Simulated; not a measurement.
# Cl8Si4O3H, RPBE: a self-consistent calculation at fixed positions

Program: an electronic-structure code (development build), plane waves with its own PAW datasets. The cell is a crystal's, with a point defect. It was generated, and needn't be a real material.

## Input

Lengths are in Å, energies in eV and positions fractional. Keys for the starting density, mixing and convergence are left out.

```yaml
crystal:
  lattice:
    - [5.900921, 0.018798, 0.124805]
    - [2.399488, 7.783764, 0.055318]
    - [1.403569, 1.488928, 8.097517]
  atoms:
    - { symbol: Cl, position: [0.426559, 0.709045, 0.103312] }
    - { symbol: Cl, position: [0.576588, 0.276182, 0.892652] }
    - { symbol: Cl, position: [0.870627, 0.872932, 0.208709] }
    - { symbol: Cl, position: [0.137784, 0.111931, 0.780356] }
    - { symbol: Si, position: [0.109542, 0.68478, 0.122078] }
    - { symbol: Si, position: [0.871995, 0.317322, 0.895243] }
    - { symbol: Cl, position: [0.284742, 0.127444, 0.316196] }
    - { symbol: Cl, position: [0.708849, 0.868256, 0.684628] }
    - { symbol: Cl, position: [0.749175, 0.329479, 0.411073] }
    - { symbol: Cl, position: [0.254102, 0.666412, 0.578202] }
    - { symbol: Si, position: [0.018291, 0.316801, 0.243424] }
    - { symbol: Si, position: [0.989866, 0.672741, 0.761632] }
    - { symbol: O, position: [0.108915, 0.488703, 0.21174] }
    - { symbol: O, position: [0.886337, 0.497363, 0.782112] }
    - { symbol: O, position: [0.057604, 0.697684, 0.924184] }
    - { symbol: H, position: [0.948208, 0.30623, 0.063048] }
kpoints:
  mp_grid: { grid: [3, 3, 3], shift: [0.5, 0.5, 0.5] }
magnetization:
  spin_polarized: false
scf:
  occupations: { method: fermi_dirac }
  lower_state_search: "off"
hamiltonian:
  pseudopotentials: { kind: paw }
  xc: rpbe
total_charge: 1
basis:
  ecutwfc: 420
```

## Result

- Free energy: -12962.2693 eV per cell, -810.1418 eV per atom (its zero depends on the PAW datasets)
- Energy extrapolated to zero smearing: -12962.2693 eV per cell
- Valence electrons: 90
- k-points at the start of the run: 14
- Spin: not polarised

Electrons near each atom are the smooth valence density's integral over a sphere (radii in Å: Cl 1.28, Si 1.40, O 0.95, H 0.66). The spheres may overlap, only waves up to 11 Å⁻¹ are summed, and the values aren't ionic charges.

| Atom | Electrons |
|---|---|
| Cl 1 | 6.40 |
| Cl 2 | 6.39 |
| Cl 3 | 6.39 |
| Cl 4 | 6.19 |
| Si 5 | 6.03 |
| Si 6 | 5.29 |
| Cl 7 | 6.35 |
| Cl 8 | 6.33 |
| Cl 9 | 6.36 |
| Cl 10 | 6.35 |
| Si 11 | 5.43 |
| Si 12 | 6.08 |
| O 13 | 5.99 |
| O 14 | 5.95 |
| O 15 | 5.97 |
| H 16 | 0.80 |

Long-wave Fourier components of the smooth valence density, as its integral over the cell times exp(-iG·r), in electrons:

| h k l | d, Å | Re | Im |
|---|---|---|---|
| 0 0 1 | 8.065 | 10.3 | 2.15 |
| 0 1 0 | 7.647 | -9.80 | 4.65 |
| 0 1 1 | 6.133 | -7.17 | 4.00 |
| 1 0 0 | 5.586 | 17.9 | -1.71 |
| 1 1 0 | 5.222 | -2.34 | 4.22 |
| 0 1 -1 | 5.106 | -1.40 | 4.01 |
| 1 1 1 | 4.978 | 0.84 | 4.70 |
| 1 0 1 | 4.902 | -2.90 | 0.44 |
| 1 0 -1 | 4.334 | 11.8 | -2.21 |
| 0 0 2 | 4.033 | -16.8 | 3.18 |
| 1 -1 0 | 4.028 | -11.7 | -3.42 |
| 1 1 -1 | 3.961 | -0.95 | 4.15 |
| 0 1 2 | 3.868 | 17.8 | 2.26 |
| 0 2 0 | 3.824 | -11.7 | -2.62 |

This state isn't known to be the ground state.
